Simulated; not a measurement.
# N3Ca3BNa2S4Cr2, a composed functional: a self-consistent calculation at fixed positions

Program: an electronic-structure code (development build), plane waves with its own PAW datasets. The cell is a stack of two films. It was generated, and needn't be a real material.

## Input

Lengths are in Å, energies in eV and positions fractional. Keys for the starting density, mixing and convergence are left out.

```yaml
crystal:
  lattice:
    - [3.690897, -0.022364, 0.02753]
    - [-0.050154, 8.145995, 0.021289]
    - [0.071878, 0.024785, 9.557182]
  atoms:
    - { symbol: "N", position: [0.702173, 0.677972, 0.10665] }
    - { symbol: "N", position: [0.714536, 0.012105, 0.105013] }
    - { symbol: Ca, position: [0.201264, 0.618699, 0.294489] }
    - { symbol: Ca, position: [0.213071, 0.071673, 0.299175] }
    - { symbol: "N", position: [0.170602, 0.338077, 0.299051] }
    - { symbol: Ca, position: [0.675334, 0.339915, 0.092918] }
    - { symbol: B, position: [0.670661, 0.841504, 0.088415] }
    - { symbol: Na, position: [0.212422, 0.694019, 0.580268] }
    - { symbol: Na, position: [0.727782, 0.484537, 0.850426] }
    - { symbol: S, position: [0.751449, 0.973745, 0.597107] }
    - { symbol: S, position: [0.238836, 0.75593, 0.866003] }
    - { symbol: S, position: [0.755853, 0.421768, 0.572846] }
    - { symbol: S, position: [0.248532, 0.201652, 0.834609] }
    - { symbol: Cr, position: [0.236689, 0.204626, 0.58884] }
    - { symbol: Cr, position: [0.738314, 0.980438, 0.8497] }
kpoints:
  mp_grid: { grid: [5, 3, 2], shift: [0.5, 0.5, 0.0] }
magnetization:
  spin_polarized: false
scf:
  occupations: { method: fermi_dirac }
  lower_state_search: "off"
hamiltonian:
  pseudopotentials: { kind: paw }
  xc: { exchange: pbe, correlation: pbe }
basis:
  ecutwfc: 420
```

## Result

- Free energy: -20099.7124 eV per cell, -1339.9808 eV per atom (its zero depends on the PAW datasets)
- Energy extrapolated to zero smearing: -20099.4637 eV per cell
- Valence electrons: 118
- k-points at the start of the run: 16
- Spin: not polarised

Electrons near each atom are the smooth valence density's integral over a sphere (radii in Å: N 1.02, Ca 1.40, B 1.15, Na 1.40, S 1.32, Cr 1.40). The spheres may overlap, only waves up to 11 Å⁻¹ are summed, and the values aren't ionic charges.

| Atom | Electrons |
|---|---|
| N 1 | 4.98 |
| N 2 | 4.92 |
| Ca 3 | 8.52 |
| Ca 4 | 8.59 |
| N 5 | 4.60 |
| Ca 6 | 8.40 |
| B 7 | 4.12 |
| Na 8 | 8.31 |
| Na 9 | 8.33 |
| S 10 | 5.27 |
| S 11 | 5.19 |
| S 12 | 5.23 |
| S 13 | 5.32 |
| Cr 14 | 13.02 |
| Cr 15 | 12.99 |

Long-wave Fourier components of the smooth valence density, as its integral over the cell times exp(-iG·r), in electrons:

| h k l | d, Å | Re | Im |
|---|---|---|---|
| 0 0 1 | 9.556 | 1.94 | 8.69 |
| 0 1 0 | 8.146 | 5.94 | -8.64 |
| 0 1 1 | 6.215 | 3.10 | 13.8 |
| 0 1 -1 | 6.183 | 1.96 | -1.51 |
| 0 0 2 | 4.778 | -5.64 | -4.74 |
| 0 1 2 | 4.131 | -6.50 | 2.81 |
| 0 1 -2 | 4.112 | 3.09 | -2.86 |
| 0 2 0 | 4.073 | 2.56 | -8.63 |
| 0 2 1 | 3.754 | 6.86 | 14.6 |
| 0 2 -1 | 3.740 | 15.8 | 9.47 |
| 1 0 0 | 3.690 | 0.86 | -1.00 |
| 1 0 1 | 3.460 | -18.8 | 29.5 |
| 1 0 -1 | 3.425 | 0.42 | 32.8 |
| 1 -1 0 | 3.377 | 3.27 | 1.49 |

This state isn't known to be the ground state.
